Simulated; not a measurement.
# SRbMn2, PBE: a self-consistent calculation at fixed positions

Program: an electronic-structure code (development build), plane waves with its own PAW datasets. The system is an isolated atom, molecule or cluster in a periodic box.

## Input

Lengths are in Å, energies in eV and positions fractional. Keys for the starting density, mixing and convergence are left out.

```yaml
crystal:
  lattice:
    - [13.099944, 0.0, 0.0]
    - [0.0, 13.443335, 0.0]
    - [0.0, 0.0, 11.323763]
  atoms:
    - { symbol: S, position: [0.465447765, 0.557234865, 0.5874539] }
    - { symbol: Rb, position: [0.3552033, 0.34613013, 0.58908154] }
    - { symbol: Mn, position: [0.469938821, 0.65386987, 0.41091846], spin: 4.5 }
    - { symbol: Mn, position: [0.6447967, 0.565402372, 0.55243618], spin: 4.5 }
kpoints:
  mp_grid: { grid: [1, 1, 1], shift: [0.0, 0.0, 0.0] }
magnetization:
  spin_polarized: true
scf:
  occupations: { method: methfessel_paxton, width: 0.0306 }
hamiltonian:
  pseudopotentials: { kind: paw }
  xc: pbe
basis:
  ecutwfc: 420
```

## Result

- Free energy: -11962.7270 eV per cell, -2990.6817 eV per atom (its zero depends on the PAW datasets)
- Energy extrapolated to zero smearing: -11962.7270 eV per cell
- Valence electrons: 45
- k-points at the start of the run: 1
- Spin: collinear
- Total spin moment of the cell: about 11.0 μB

Electrons near each atom are the smooth valence density's integral over a sphere (radii in Å: S 1.32, Rb 1.40, Mn 1.40). The spheres may overlap, only waves up to 11 Å⁻¹ are summed, and the values aren't ionic charges. The spin moments are the program's own, from other spheres that don't overlap.

| Atom | Electrons | Spin moment, μB |
|---|---|---|
| S 1 | 5.31 | 0.13 |
| Rb 2 | 7.43 | 0.01 |
| Mn 3 | 13.77 | 4.23 |
| Mn 4 | 13.77 | 4.23 |

Long-wave Fourier components of the smooth valence density, as its integral over the cell times exp(-iG·r), in electrons:

| h k l | d, Å | Re | Im |
|---|---|---|---|
| 0 1 0 | 13.443 | -32.2 | 13.6 |
| 1 0 0 | 13.100 | -34.3 | 1.23 |
| 0 0 1 | 11.324 | -37.9 | 4.26 |
| 1 1 0 | 9.382 | 17.3 | -17.4 |
| 1 -1 0 | 9.382 | 30.9 | 8.99 |
| 0 1 1 | 8.661 | 34.1 | -16.7 |
| 0 1 -1 | 8.661 | 20.7 | -6.57 |
| 1 0 1 | 8.567 | 27.5 | -3.03 |
| 1 0 -1 | 8.567 | 29.8 | -1.46 |
| 1 1 1 | 7.225 | -18.6 | 13.2 |
| 1 1 -1 | 7.225 | -10.1 | 18.0 |
| 1 -1 1 | 7.225 | -18.8 | 0.65 |
| 1 -1 -1 | 7.225 | -33.9 | -13.8 |
| 0 2 0 | 6.722 | 6.07 | -19.6 |

This state isn't known to be the ground state.
